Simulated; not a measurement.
# ThPd2Si2, LDA with spin-orbit coupling: a self-consistent calculation at fixed positions

Program: an electronic-structure code (development build), plane waves with its own PAW datasets. The cell is a known structure type with other elements put in, then strained and with its atoms displaced. It was generated, and needn't be a real material.

## Input

Lengths are in Å, energies in eV and positions fractional. Keys for the starting density, mixing and convergence are left out.

```yaml
crystal:
  lattice:
    - [0.014133, 4.257473, 0.020787]
    - [4.262474, 0.014133, -0.003491]
    - [2.14241, 2.111352, -5.035518]
  atoms:
    - { symbol: Th, position: [0.048674, 0.022225, 0.980941] }
    - { symbol: Pd, position: [0.717474, 0.197794, 0.505876], spin: 1, spin_axis: [0.36526, 0.35996, -0.8585] }
    - { symbol: Pd, position: [0.247699, 0.753159, 0.515871], spin: 1, spin_axis: [0.36526, 0.35996, -0.8585] }
    - { symbol: Si, position: [0.381928, 0.341838, 0.234733] }
    - { symbol: Si, position: [0.608359, 0.607135, 0.760592] }
kpoints:
  mp_grid: { grid: [5, 5, 4], shift: [0.5, 0.5, 0.5] }
magnetization:
  noncollinear: true
  spin_orbit: true
scf:
  occupations: { method: methfessel_paxton, width: 0.0154 }
hamiltonian:
  pseudopotentials: { kind: paw_fr }
  xc: lda
basis:
  ecutwfc: 420
```

## Result

- Free energy: -27857.0672 eV per cell, -5571.4134 eV per atom (its zero depends on the PAW datasets)
- Energy extrapolated to zero smearing: -27857.0672 eV per cell
- Valence electrons: 56
- k-points at the start of the run: 100
- Spin: spinor wavefunctions, with every site's spin moment under 0.01 μB

Electrons near each atom are the smooth valence density's integral over a sphere (radii in Å: Th 1.40, Pd 1.40, Si 1.40). The spheres may overlap, only waves up to 11 Å⁻¹ are summed, and the values aren't ionic charges.

| Atom | Electrons |
|---|---|
| Th 1 | 8.49 |
| Pd 2 | 17.56 |
| Pd 3 | 17.56 |
| Si 4 | 3.61 |
| Si 5 | 3.74 |

Long-wave Fourier components of the smooth valence density, as its integral over the cell times exp(-iG·r), in electrons:

| h k l | d, Å | Re | Im |
|---|---|---|---|
| 0 0 1 | 5.044 | -22.4 | 3.04 |
| 1 0 0 | 3.936 | 0.09 | -2.22 |
| 0 1 1 | 3.929 | -2.74 | -1.17 |
| 0 1 0 | 3.924 | 8.04 | -0.54 |
| 1 0 1 | 3.909 | 6.54 | -1.11 |
| 1 1 1 | 3.022 | -16.2 | -5.12 |
| 1 -1 0 | 3.002 | -17.4 | 0.12 |
| 1 0 -1 | 2.651 | 4.65 | -0.94 |
| 0 1 2 | 2.642 | 8.36 | 0.48 |
| 0 1 -1 | 2.638 | 0.71 | -1.26 |
| 1 0 2 | 2.626 | 0.33 | -0.04 |
| 1 1 0 | 2.599 | 21.5 | 4.00 |
| 1 -1 -1 | 2.589 | 23.0 | -0.30 |
| 1 1 2 | 2.586 | 21.8 | 1.96 |

This state isn't known to be the ground state.
